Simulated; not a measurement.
# Sn4O7, PBE: a self-consistent calculation at fixed positions

Program: an electronic-structure code (development build), plane waves with its own PAW datasets. The cell is a crystal's, with a point defect. It was generated, and needn't be a real material.

## Input

Lengths are in Å, energies in eV and positions fractional. Keys for the starting density, mixing and convergence are left out.

```yaml
crystal:
  lattice:
    - [4.501775, 0.026468, 0.011103]
    - [0.03394, 4.513273, 3.127607]
    - [-0.018995, -4.506569, 3.117647]
  atoms:
    - { symbol: Sn, position: [0.013692, 0.983934, 0.015041] }
    - { symbol: Sn, position: [0.021639, 0.50692, 0.478789] }
    - { symbol: Sn, position: [0.495333, 0.47833, 0.997234] }
    - { symbol: Sn, position: [0.526158, 0.992746, 0.486187] }
    - { symbol: O, position: [0.29806, 0.647572, 0.331466] }
    - { symbol: O, position: [0.30506, 0.158154, 0.857456] }
    - { symbol: O, position: [0.171101, 0.675188, 0.854872] }
    - { symbol: O, position: [0.693587, 0.856799, 0.138229] }
    - { symbol: O, position: [0.693713, 0.330044, 0.655351] }
    - { symbol: O, position: [0.80932, 0.328935, 0.157915] }
    - { symbol: O, position: [0.815233, 0.86024, 0.638561] }
kpoints:
  mp_grid: { grid: [4, 4, 4], shift: [0.5, 0.0, 0.5] }
magnetization:
  spin_polarized: false
scf:
  occupations: { method: fermi_dirac }
  lower_state_search: "off"
hamiltonian:
  pseudopotentials: { kind: paw }
  xc: pbe
basis:
  ecutwfc: 420
```

## Result

- Free energy: -28061.6608 eV per cell, -2551.0601 eV per atom (its zero depends on the PAW datasets)
- Energy extrapolated to zero smearing: -28061.6604 eV per cell
- Valence electrons: 98
- k-points at the start of the run: 32
- Spin: not polarised

Electrons near each atom are the smooth valence density's integral over a sphere (radii in Å: Sn 1.40, O 0.95). The spheres may overlap, only waves up to 11 Å⁻¹ are summed, and the values aren't ionic charges.

| Atom | Electrons |
|---|---|
| Sn 1 | 13.59 |
| Sn 2 | 13.14 |
| Sn 3 | 13.24 |
| Sn 4 | 13.28 |
| O 5 | 5.97 |
| O 6 | 5.88 |
| O 7 | 5.97 |
| O 8 | 5.93 |
| O 9 | 5.85 |
| O 10 | 5.90 |
| O 11 | 5.92 |

Long-wave Fourier components of the smooth valence density, as its integral over the cell times exp(-iG·r), in electrons:

| h k l | d, Å | Re | Im |
|---|---|---|---|
| 0 1 0 | 5.140 | -0.97 | 4.02 |
| 0 0 1 | 5.129 | 4.07 | 0.51 |
| 0 1 -1 | 4.510 | -1.77 | -5.55 |
| 1 0 0 | 4.502 | -0.43 | 4.02 |
| 1 1 0 | 3.404 | 3.67 | 9.98 |
| 1 0 -1 | 3.388 | -2.17 | -4.69 |
| 1 0 1 | 3.379 | 3.35 | -4.14 |
| 1 -1 0 | 3.369 | -5.41 | 1.19 |
| 1 1 -1 | 3.205 | 32.8 | -2.35 |
| 1 -1 1 | 3.167 | 41.9 | -0.87 |
| 0 1 1 | 3.123 | 4.68 | -0.39 |
| 0 2 -1 | 2.711 | -4.59 | 5.13 |
| 0 1 -2 | 2.707 | 5.31 | 5.80 |
| 1 1 1 | 2.572 | 18.3 | -3.76 |

This state isn't known to be the ground state.
